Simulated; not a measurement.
# I4Cu2Hg, PBE: a self-consistent calculation at fixed positions

Program: an electronic-structure code (development build), plane waves with its own PAW datasets. The cell is a slab in vacuum. It was generated, and needn't be a real material.

## Input

Lengths are in Å, energies in eV and positions fractional. Keys for the starting density, mixing and convergence are left out.

```yaml
crystal:
  lattice:
    - [7.581813, 0.0, 0.0]
    - [-2.566083, 7.143564, 0.0]
    - [0.0, 0.0, 11.784921]
  atoms:
    - { symbol: I, position: [0.521306, 0.786271, 0.287727] }
    - { symbol: I, position: [0.023114, 0.762501, 0.118041] }
    - { symbol: I, position: [0.98921, 0.254665, 0.290055] }
    - { symbol: I, position: [0.51089, 0.251422, 0.083358] }
    - { symbol: Cu, position: [0.384244, 0.886707, 0.100624], spin: 1.0 }
    - { symbol: Cu, position: [0.8894, 0.388356, 0.099212], spin: 1.0 }
    - { symbol: Hg, position: [0.378354, 0.385058, 0.286885] }
kpoints:
  mp_grid: { grid: [3, 3, 1], shift: [0.0, 0.0, 0.0] }
magnetization:
  spin_polarized: true
scf:
  occupations: { method: fermi_dirac }
hamiltonian:
  pseudopotentials: { kind: paw }
  xc: pbe
basis:
  ecutwfc: 420
```

## Result

- Free energy: -57115.3454 eV per cell, -8159.3351 eV per atom (its zero depends on the PAW datasets)
- Energy extrapolated to zero smearing: -57115.3179 eV per cell
- Valence electrons: 126
- k-points at the start of the run: 5
- Spin: collinear, with every site's spin moment under 0.01 μB

Electrons near each atom are the smooth valence density's integral over a sphere (radii in Å: I 1.40, Cu 1.40, Hg 1.40). The spheres may overlap, only waves up to 11 Å⁻¹ are summed, and the values aren't ionic charges.

| Atom | Electrons |
|---|---|
| I 1 | 15.05 |
| I 2 | 15.09 |
| I 3 | 15.05 |
| I 4 | 15.07 |
| Cu 5 | 18.27 |
| Cu 6 | 18.17 |
| Hg 7 | 18.48 |

Long-wave Fourier components of the smooth valence density, as the integral over the cell of the density times exp(-iG·r), in electrons:

| h k l | d, Å | Re | Im |
|---|---|---|---|
| 0 0 1 | 11.785 | 43.9 | -91.6 |
| 0 1 0 | 7.144 | -9.62 | -12.0 |
| 1 0 0 | 7.135 | -12.5 | -11.1 |
| 1 -1 0 | 6.205 | -22.4 | 0.43 |
| 0 1 1 | 6.109 | -5.81 | 10.4 |
| 0 1 -1 | 6.109 | 11.6 | -8.11 |
| 1 0 1 | 6.104 | -9.10 | 10.6 |
| 1 0 -1 | 6.104 | 11.3 | -8.46 |
| 0 0 2 | 5.893 | -22.0 | -39.0 |
| 1 -1 1 | 5.490 | -21.2 | -22.6 |
| 1 -1 -1 | 5.490 | -44.0 | -37.6 |
| 0 1 2 | 4.546 | 15.2 | -1.12 |
| 0 1 -2 | 4.546 | 1.18 | 9.06 |
| 1 0 2 | 4.543 | 7.46 | 1.28 |

This state isn't known to be the ground state.
